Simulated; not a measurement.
# Ir2Se2Tl, ωPBEh: a self-consistent calculation at fixed positions

Program: an electronic-structure code (development build), plane waves with its own PAW datasets. The cell is a known structure type with other elements put in, at an estimated volume. It was generated, and needn't be a real material.

## Input

Lengths are in Å, energies in eV and positions fractional. Keys for the starting density, mixing and convergence are left out.

```yaml
crystal:
  lattice:
    - [0.0, 4.059851, 0.0]
    - [4.059851, 0.0, 0.0]
    - [2.029926, 2.029926, -6.83601]
  atoms:
    - { symbol: Ir, position: [0.75, 0.25, 0.5], spin: 1.0 }
    - { symbol: Ir, position: [0.25, 0.75, 0.5], spin: 1.0 }
    - { symbol: Se, position: [0.36, 0.36, 0.28] }
    - { symbol: Se, position: [0.64, 0.64, 0.72] }
    - { symbol: Tl, position: [0.0, 0.0, 0.0] }
kpoints:
  mp_grid: { grid: [3, 3, 2], shift: [0, 0, 0] }
magnetization:
  spin_polarized: true
scf:
  occupations: { method: fermi_dirac }
hamiltonian:
  pseudopotentials: { kind: paw }
  xc: wpbeh
basis:
  ecutwfc: 420
```

## Result

The hybrid ran on the mesh above. Its free energy and density were then corrected to a 5×5×3 mesh, by adding the change that a PBE run showed between the two meshes.

- Free energy: -46227.6455 eV per cell, -9245.5291 eV per atom (its zero depends on the PAW datasets)
- Valence electrons: 79
- k-points at the start of the run: 8
- Spin: collinear, with every site's spin moment under 0.01 μB

Electrons near each atom are the smooth valence density's integral over a sphere (radii in Å: Ir 1.40, Se 1.40, Tl 1.40). The spheres may overlap, only waves up to 11 Å⁻¹ are summed, and the values aren't ionic charges.

| Atom | Electrons |
|---|---|
| Ir 1 | 16.01 |
| Ir 2 | 16.01 |
| Se 3 | 15.16 |
| Se 4 | 15.16 |
| Tl 5 | 11.12 |

Long-wave Fourier components of the smooth valence density, as its integral over the cell times exp(-iG·r), in electrons:

| h k l | d, Å | Re | Im |
|---|---|---|---|
| 0 0 1 | 6.836 | -24.7 | 0.00 |
| 0 1 0 | 3.892 | -7.21 | 0.00 |
| 1 0 0 | 3.892 | -7.21 | 0.00 |
| 0 1 1 | 3.892 | -7.22 | 0.00 |
| 1 0 1 | 3.892 | -7.22 | 0.00 |
| 0 0 2 | 3.418 | 8.39 | 0.00 |
| 0 1 2 | 3.031 | 25.9 | 0.00 |
| 0 1 -1 | 3.031 | 25.9 | 0.00 |
| 1 0 2 | 3.031 | 25.9 | 0.00 |
| 1 0 -1 | 3.031 | 25.9 | 0.00 |
| 1 1 1 | 2.871 | 8.58 | 0.00 |
| 1 -1 0 | 2.871 | 8.58 | 0.00 |
| 1 1 0 | 2.647 | 19.7 | 0.00 |
| 1 1 2 | 2.647 | 19.7 | 0.00 |

This state isn't known to be the ground state.
